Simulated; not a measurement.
# O8Ag2La2, PBE: a self-consistent calculation at fixed positions

Program: an electronic-structure code (development build), plane waves with its own PAW datasets. The cell is a known structure type with other elements put in, at an estimated volume. It was generated, and needn't be a real material.

## Input

Lengths are in Å, energies in eV and positions fractional. Keys for the starting density, mixing and convergence are left out.

```yaml
crystal:
  lattice:
    - [-0.372752, 0.0, 5.251532]
    - [5.630459, 0.0, 0.0]
    - [2.628853, 5.829761, 2.625766]
  atoms:
    - { symbol: O, position: [0.2738, 0.9335, 0.4178] }
    - { symbol: O, position: [0.8084, 0.6487, 0.4178] }
    - { symbol: O, position: [0.7262, 0.0665, 0.5822] }
    - { symbol: O, position: [0.1916, 0.3513, 0.5822] }
    - { symbol: Ag, position: [0.1453, 0.8953, 0.2094] }
    - { symbol: Ag, position: [0.8547, 0.1047, 0.7906] }
    - { symbol: La, position: [0.6196, 0.3696, 0.2608] }
    - { symbol: La, position: [0.3804, 0.6304, 0.7392] }
    - { symbol: O, position: [0.0119, 0.1887, 0.0756] }
    - { symbol: O, position: [0.4125, 0.7357, 0.0756] }
    - { symbol: O, position: [0.9881, 0.8113, 0.9244] }
    - { symbol: O, position: [0.5875, 0.2643, 0.9244] }
kpoints:
  mp_grid: { grid: [4, 4, 3], shift: [0.5, 0.5, 0.0] }
magnetization:
  spin_polarized: false
scf:
  occupations: { method: gaussian, width: 0.0394 }
  lower_state_search: "off"
hamiltonian:
  pseudopotentials: { kind: paw }
  xc: pbe
total_charge: -1
basis:
  ecutwfc: 420
```

## Result

- Free energy: -32202.2213 eV per cell, -2683.5184 eV per atom (its zero depends on the PAW datasets)
- Energy extrapolated to zero smearing: -32202.2166 eV per cell
- Valence electrons: 109
- k-points at the start of the run: 24
- Spin: not polarised

Electrons near each atom are the smooth valence density's integral over a sphere (radii in Å: O 0.95, Ag 1.40, La 1.40). The spheres may overlap, only waves up to 11 Å⁻¹ are summed, and the values aren't ionic charges.

| Atom | Electrons |
|---|---|
| O 1 | 5.64 |
| O 2 | 5.64 |
| O 3 | 5.64 |
| O 4 | 5.64 |
| Ag 5 | 19.10 |
| Ag 6 | 19.10 |
| La 7 | 8.21 |
| La 8 | 8.21 |
| O 9 | 5.63 |
| O 10 | 5.63 |
| O 11 | 5.63 |
| O 12 | 5.63 |

Long-wave Fourier components of the smooth valence density, as its integral over the cell times exp(-iG·r), in electrons:

| h k l | d, Å | Re | Im |
|---|---|---|---|
| 0 0 1 | 5.830 | 7.66 | 0.00 |
| 0 1 0 | 5.060 | 22.0 | 0.00 |
| 0 1 1 | 5.060 | 22.0 | 0.00 |
| 1 0 0 | 4.788 | 12.8 | 0.00 |
| 1 0 1 | 4.788 | -12.8 | 0.00 |
| 1 -1 1 | 3.287 | -34.8 | 0.00 |
| 1 -1 -1 | 3.287 | 34.8 | 0.00 |
| 0 1 2 | 3.196 | -9.28 | 0.00 |
| 0 1 -1 | 3.196 | -9.27 | 0.00 |
| 1 1 0 | 3.128 | 35.1 | 0.00 |
| 1 1 2 | 3.128 | -35.1 | 0.00 |
| 1 0 2 | 3.124 | -20.0 | 0.00 |
| 1 0 -1 | 3.124 | 20.0 | 0.00 |
| 0 0 2 | 2.915 | -9.45 | 0.00 |

This state isn't known to be the ground state.
